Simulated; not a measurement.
# RhO6Pt, r2SCAN: a self-consistent calculation at fixed positions

Program: an electronic-structure code (development build), plane waves with its own PAW datasets. The cell is a known structure type with other elements put in, at an estimated volume. It was generated, and needn't be a real material.

## Input

Lengths are in Å, energies in eV and positions fractional. Keys for the starting density, mixing and convergence are left out.

```yaml
crystal:
  lattice:
    - [4.705232, 0.0, 0.0]
    - [-2.352616, 4.074855, 0.0]
    - [-2.352616, 1.358285, 4.352101]
  atoms:
    - { symbol: Rh, position: [0.5, 0.5, 0.5] }
    - { symbol: O, position: [0.242, 0.118, 0.751] }
    - { symbol: O, position: [0.882, 0.373, 0.751] }
    - { symbol: O, position: [0.627, 0.758, 0.751] }
    - { symbol: O, position: [0.758, 0.882, 0.249] }
    - { symbol: O, position: [0.118, 0.627, 0.249] }
    - { symbol: O, position: [0.373, 0.242, 0.249] }
    - { symbol: Pt, position: [0.0, 0.0, 0.0] }
kpoints:
  mp_grid: { grid: [5, 5, 4], shift: [0.5, 0.5, 0.0] }
magnetization:
  spin_polarized: false
scf:
  occupations: { method: fermi_dirac }
  lower_state_search: "off"
hamiltonian:
  pseudopotentials: { kind: paw }
  xc: r2scan
basis:
  ecutwfc: 500
```

## Result

- Free energy: -22348.3725 eV per cell, -2793.5466 eV per atom (its zero depends on the PAW datasets)
- Energy extrapolated to zero smearing: -22348.2896 eV per cell
- Valence electrons: 71
- k-points at the start of the run: 51
- Spin: not polarised

Electrons near each atom are the smooth valence density's integral over a sphere (radii in Å: Rh 1.40, O 0.95, Pt 1.40). The spheres may overlap, only waves up to 11 Å⁻¹ are summed, and the values aren't ionic charges.

| Atom | Electrons |
|---|---|
| Rh 1 | 17.68 |
| O 2 | 5.79 |
| O 3 | 5.79 |
| O 4 | 5.79 |
| O 5 | 5.79 |
| O 6 | 5.79 |
| O 7 | 5.79 |
| Pt 8 | 19.10 |

Long-wave Fourier components of the smooth valence density, as its integral over the cell times exp(-iG·r), in electrons:

| h k l | d, Å | Re | Im |
|---|---|---|---|
| 0 0 1 | 4.352 | 0.61 | 0.00 |
| 0 1 0 | 3.890 | 1.22 | 0.00 |
| 1 0 0 | 3.890 | 1.22 | 0.00 |
| 1 -1 -1 | 3.890 | 1.22 | 0.00 |
| 1 -1 0 | 3.457 | 26.8 | 0.00 |
| 0 1 1 | 3.457 | 26.8 | 0.00 |
| 1 0 -1 | 3.457 | 26.8 | 0.00 |
| 0 1 -1 | 2.547 | 14.9 | 0.00 |
| 1 0 1 | 2.547 | 14.9 | 0.00 |
| 1 -1 -2 | 2.547 | 14.9 | 0.00 |
| 2 -1 -1 | 2.353 | 5.98 | 0.00 |
| 1 1 0 | 2.353 | 5.98 | 0.00 |
| 1 -2 -1 | 2.353 | 5.98 | 0.00 |
| 0 1 2 | 2.199 | -0.76 | 0.00 |

This state isn't known to be the ground state.
